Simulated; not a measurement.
# RuN, a composed functional: a self-consistent calculation at fixed positions

Program: an electronic-structure code (development build), plane waves with its own PAW datasets. The cell is a known structure type with other elements put in, at an estimated volume. It was generated, and needn't be a real material.

## Input

Lengths are in Å, energies in eV and positions fractional. Keys for the starting density, mixing and convergence are left out.

```yaml
crystal:
  lattice:
    - [0.0, 1.96081691, 1.96081691]
    - [1.96081691, 0.0, 1.96081691]
    - [1.96081691, 1.96081691, 0.0]
  atoms:
    - { symbol: Ru, position: [0.5, 0.5, 0.5] }
    - { symbol: "N", position: [0.0, 0.0, 0.0] }
kpoints:
  mp_grid: { grid: [8, 8, 8], shift: [0.0, 0.0, 0.0] }
magnetization:
  spin_polarized: false
scf:
  occupations: { method: fermi_dirac }
  lower_state_search: "off"
hamiltonian:
  pseudopotentials: { kind: paw }
  xc:
    exchange: { pbe: { weight: 1.0, kappa: 1.098, mu: 0.1444 } }
    correlation: pbesol
basis:
  ecutwfc: 420
```

## Result

- Free energy: -6211.1960 eV per cell, -3105.5980 eV per atom (its zero depends on the PAW datasets)
- Energy extrapolated to zero smearing: -6211.1617 eV per cell
- Valence electrons: 21
- k-points at the start of the run: 29
- Spin: not polarised

Electrons near each atom are the smooth valence density's integral over a sphere (radii in Å: Ru 1.40, N 1.02). The spheres may overlap, only waves up to 11 Å⁻¹ are summed, and the values aren't ionic charges.

| Atom | Electrons |
|---|---|
| Ru 1 | 16.87 |
| N 2 | 5.56 |

Long-wave Fourier components of the smooth valence density, as its integral over the cell times exp(-iG·r), in electrons:

| h k l | d, Å | Re | Im |
|---|---|---|---|
| 1 1 1 | 2.264 | -4.53 | 0.00 |
| 0 0 1 | 2.264 | -4.53 | 0.00 |
| 0 1 0 | 2.264 | -4.53 | 0.00 |
| 1 0 0 | 2.264 | -4.53 | 0.00 |
| 0 1 1 | 1.961 | 7.64 | 0.00 |
| 1 0 1 | 1.961 | 7.64 | 0.00 |
| 1 1 0 | 1.961 | 7.64 | 0.00 |
| 1 1 2 | 1.387 | 3.31 | 0.00 |
| 1 -1 0 | 1.387 | 3.31 | 0.00 |
| 0 1 -1 | 1.387 | 3.31 | 0.00 |
| 1 0 -1 | 1.387 | 3.31 | 0.00 |
| 1 2 1 | 1.387 | 3.31 | 0.00 |
| 2 1 1 | 1.387 | 3.31 | 0.00 |
| 0 1 2 | 1.182 | -0.83 | 0.00 |

This state isn't known to be the ground state.
